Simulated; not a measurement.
# Ag4Eu2Si4, PBE: a self-consistent calculation at fixed positions

Program: an electronic-structure code (development build), plane waves with its own PAW datasets. The cell is strained, with displaced atoms. It was generated, and needn't be a real material.

## Input

Lengths are in Å, energies in eV and positions fractional. Keys for the starting density, mixing and convergence are left out.

```yaml
crystal:
  lattice:
    - [-2.108643, 1.971381, 5.514647]
    - [4.291403, 0.156452, -0.03082]
    - [0.312904, 8.625291, -0.159786]
  atoms:
    - { symbol: Ag, position: [0.482652, 0.274227, 0.626323] }
    - { symbol: Ag, position: [0.501273, 0.243002, 0.167271] }
    - { symbol: Ag, position: [0.469843, 0.730307, 0.915675] }
    - { symbol: Ag, position: [0.485487, 0.747842, 0.380417] }
    - { symbol: Eu, position: [0.990968, 0.949976, 0.005128], spin: 7.0 }
    - { symbol: Eu, position: [0.014939, 0.029559, 0.512822], spin: -7.0 }
    - { symbol: Si, position: [0.750817, 0.365695, 0.298367] }
    - { symbol: Si, position: [0.798633, 0.432244, 0.798682] }
    - { symbol: Si, position: [0.289755, 0.630716, 0.174482] }
    - { symbol: Si, position: [0.297024, 0.632846, 0.697925] }
kpoints:
  mp_grid: { grid: [3, 5, 3], shift: [0.5, 0.5, 0.0] }
magnetization:
  spin_polarized: true
scf:
  occupations: { method: methfessel_paxton, width: 0.0405 }
hamiltonian:
  pseudopotentials: { kind: paw }
  xc: pbe
basis:
  ecutwfc: 420
```

## Result

- Free energy: -50438.4287 eV per cell, -5043.8429 eV per atom (its zero depends on the PAW datasets)
- Energy extrapolated to zero smearing: -50438.4291 eV per cell
- Valence electrons: 126
- k-points at the start of the run: 23
- Spin: collinear
- Total spin moment of the cell: about 0.0 μB

Electrons near each atom are the smooth valence density's integral over a sphere (radii in Å: Ag 1.40, Eu 1.40, Si 1.40). The spheres may overlap, only waves up to 11 Å⁻¹ are summed, and the values aren't ionic charges. The spin moments are the program's own, from other spheres that don't overlap.

| Atom | Electrons | Spin moment, μB |
|---|---|---|
| Ag 1 | 18.32 | 0.00 |
| Ag 2 | 18.51 | 0.00 |
| Ag 3 | 18.40 | 0.00 |
| Ag 4 | 18.34 | 0.00 |
| Eu 5 | 14.77 | 6.68 |
| Eu 6 | 14.75 | -6.70 |
| Si 7 | 3.59 | 0.00 |
| Si 8 | 3.09 | -0.01 |
| Si 9 | 3.80 | 0.00 |
| Si 10 | 3.56 | 0.00 |

Long-wave Fourier components of the smooth valence density, as the integral over the cell of the density times exp(-iG·r), in electrons:

| h k l | d, Å | Re | Im |
|---|---|---|---|
| 0 0 1 | 8.122 | -0.78 | -4.97 |
| 1 0 0 | 5.536 | -38.9 | -6.77 |
| 1 0 1 | 5.502 | 3.96 | 8.43 |
| 0 0 2 | 4.061 | 18.4 | -3.15 |
| 1 -1 0 | 4.011 | 19.5 | -0.94 |
| 1 0 -1 | 3.998 | -0.63 | -4.86 |
| 0 1 0 | 3.978 | 13.6 | 2.20 |
| 1 0 2 | 3.961 | 20.7 | -3.97 |
| 0 1 1 | 3.869 | -0.31 | 8.09 |
| 1 -1 1 | 3.673 | -3.53 | 4.97 |
| 1 -1 -1 | 3.524 | -3.15 | -3.45 |
| 0 1 -1 | 3.334 | -0.15 | 12.4 |
| 0 1 2 | 3.151 | -25.4 | 13.1 |
| 2 0 1 | 2.934 | -4.64 | -0.57 |

This state isn't known to be the ground state.
